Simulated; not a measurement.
# MgAlF5, r2SCAN: a self-consistent calculation at fixed positions

Program: an electronic-structure code (development build), plane waves with its own PAW datasets. The cell is strained, with displaced atoms. It was generated, and needn't be a real material.

## Input

Lengths are in Å, energies in eV and positions fractional. Keys for the starting density, mixing and convergence are left out.

```yaml
crystal:
  lattice:
    - [0.067773, 0.037153, 3.60404]
    - [3.733864, -2.998318, 1.839431]
    - [3.542884, 2.852072, -1.700402]
  atoms:
    - { symbol: Mg, position: [0.998516, 0.009277, 0.006558] }
    - { symbol: Al, position: [0.027537, 0.463978, 0.494831] }
    - { symbol: F, position: [0.997151, 0.726953, 0.753638] }
    - { symbol: F, position: [0.053543, 0.235087, 0.284999] }
    - { symbol: F, position: [0.471691, 0.504157, 0.460763] }
    - { symbol: F, position: [0.729872, 0.791492, 0.223696] }
    - { symbol: F, position: [0.317347, 0.18371, 0.796646] }
kpoints:
  mp_grid: { grid: [6, 4, 4], shift: [0.5, 0.5, 0.0] }
magnetization:
  spin_polarized: false
scf:
  occupations: { method: gaussian, width: 0.0464 }
  lower_state_search: "off"
hamiltonian:
  pseudopotentials: { kind: paw }
  xc: r2scan
basis:
  ecutwfc: 500
```

## Result

- Free energy: -6526.8632 eV per cell, -932.4090 eV per atom (its zero depends on the PAW datasets)
- Energy extrapolated to zero smearing: -6526.8632 eV per cell
- Valence electrons: 48
- k-points at the start of the run: 48
- Spin: not polarised

Electrons near each atom are the smooth valence density's integral over a sphere (radii in Å: Mg 1.40, Al 1.40, F 0.96). The spheres may overlap, only waves up to 11 Å⁻¹ are summed, and the values aren't ionic charges.

| Atom | Electrons |
|---|---|
| Mg 1 | 9.52 |
| Al 2 | 5.74 |
| F 3 | 6.80 |
| F 4 | 6.91 |
| F 5 | 6.86 |
| F 6 | 6.84 |
| F 7 | 6.86 |

Long-wave Fourier components of the smooth valence density, as its integral over the cell times exp(-iG·r), in electrons:

| h k l | d, Å | Re | Im |
|---|---|---|---|
| 0 1 0 | 4.669 | 4.45 | -0.17 |
| 0 0 1 | 4.482 | 2.38 | -1.96 |
| 0 1 1 | 3.634 | 13.9 | 0.97 |
| 1 1 0 | 3.278 | -1.46 | 1.43 |
| 1 0 -1 | 3.179 | 1.90 | 1.02 |
| 1 0 0 | 3.103 | 9.99 | -2.33 |
| 1 1 -1 | 3.041 | 9.80 | 1.39 |
| 0 1 -1 | 2.941 | 14.1 | -0.19 |
| 1 2 0 | 2.397 | -11.4 | -2.02 |
| 1 1 1 | 2.373 | -8.47 | -0.73 |
| 1 -1 -1 | 2.347 | -11.1 | 2.86 |
| 0 2 0 | 2.334 | -5.36 | -4.26 |
| 0 2 1 | 2.274 | 6.92 | -1.39 |
| 1 0 -2 | 2.273 | -8.91 | 1.21 |

This state isn't known to be the ground state.
